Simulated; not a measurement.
# Ga2FeI6, r2SCAN50: a self-consistent calculation at fixed positions

Program: an electronic-structure code (development build), plane waves with its own PAW datasets. The cell is a known structure type with other elements put in, at an estimated volume. It was generated, and needn't be a real material.

## Input

Lengths are in Å, energies in eV and positions fractional. Keys for the starting density, mixing and convergence are left out.

```yaml
crystal:
  lattice:
    - [4.454826, 7.71598, 0.0]
    - [-4.454826, 7.71598, 0.0]
    - [0.0, 0.0, 4.544602]
  atoms:
    - { symbol: Ga, position: [0.3333, 0.3334, 0.0] }
    - { symbol: Ga, position: [0.6667, 0.6666, 0.0] }
    - { symbol: Fe, position: [0.0, 0.0, 0.5] }
    - { symbol: I, position: [0.599, 0.401, 0.5] }
    - { symbol: I, position: [0.401, 0.0, 0.5] }
    - { symbol: I, position: [0.0, 0.599, 0.5] }
    - { symbol: I, position: [0.24, 0.76, 0.0] }
    - { symbol: I, position: [0.76, 0.0, 0.0] }
    - { symbol: I, position: [0.0, 0.24, 0.0] }
kpoints:
  mp_grid: { grid: [1, 1, 2], shift: [0, 0, 0] }
magnetization:
  spin_polarized: false
scf:
  occupations: { method: fermi_dirac, width: 0.08 }
hamiltonian:
  pseudopotentials: { kind: paw }
  xc: r2scan50
basis:
  ecutwfc: 500
```

## Result

The hybrid ran on the mesh above. Its free energy and density were then corrected to a 3×3×4 mesh, by adding the change that an r2SCAN run showed between the two meshes.

- Free energy: -57223.2470 eV per cell, -6358.1386 eV per atom (its zero depends on the PAW datasets)
- Valence electrons: 144
- k-points at the start of the run: 2
- Spin: not polarised

Electrons near each atom are the smooth valence density's integral over a sphere (radii in Å: Ga 1.40, Fe 1.40, I 1.40). The spheres may overlap, only waves up to 11 Å⁻¹ are summed, and the values aren't ionic charges.

| Atom | Electrons |
|---|---|
| Ga 1 | 11.32 |
| Ga 2 | 11.32 |
| Fe 3 | 14.53 |
| I 4 | 15.02 |
| I 5 | 14.98 |
| I 6 | 15.02 |
| I 7 | 15.05 |
| I 8 | 14.99 |
| I 9 | 15.05 |

Long-wave Fourier components of the smooth valence density, as its integral over the cell times exp(-iG·r), in electrons:

| h k l | d, Å | Re | Im |
|---|---|---|---|
| 0 1 0 | 7.716 | 10.6 | 0.00 |
| 1 1 0 | 7.716 | 10.7 | -0.05 |
| 1 0 0 | 7.716 | 10.7 | -0.05 |
| 0 0 1 | 4.545 | 8.05 | 0.00 |
| 1 2 0 | 4.455 | 5.74 | -3.31 |
| 1 -1 0 | 4.455 | 5.74 | -3.31 |
| 2 1 0 | 4.455 | 5.80 | 3.19 |
| 0 1 1 | 3.916 | -1.30 | 0.00 |
| 0 1 -1 | 3.916 | -1.30 | 0.00 |
| 1 1 1 | 3.916 | -1.35 | -0.03 |
| 1 1 -1 | 3.916 | -1.35 | -0.03 |
| 1 0 1 | 3.916 | -1.35 | -0.03 |
| 1 0 -1 | 3.916 | -1.35 | -0.03 |
| 0 2 0 | 3.858 | 10.4 | 0.00 |

This state isn't known to be the ground state.
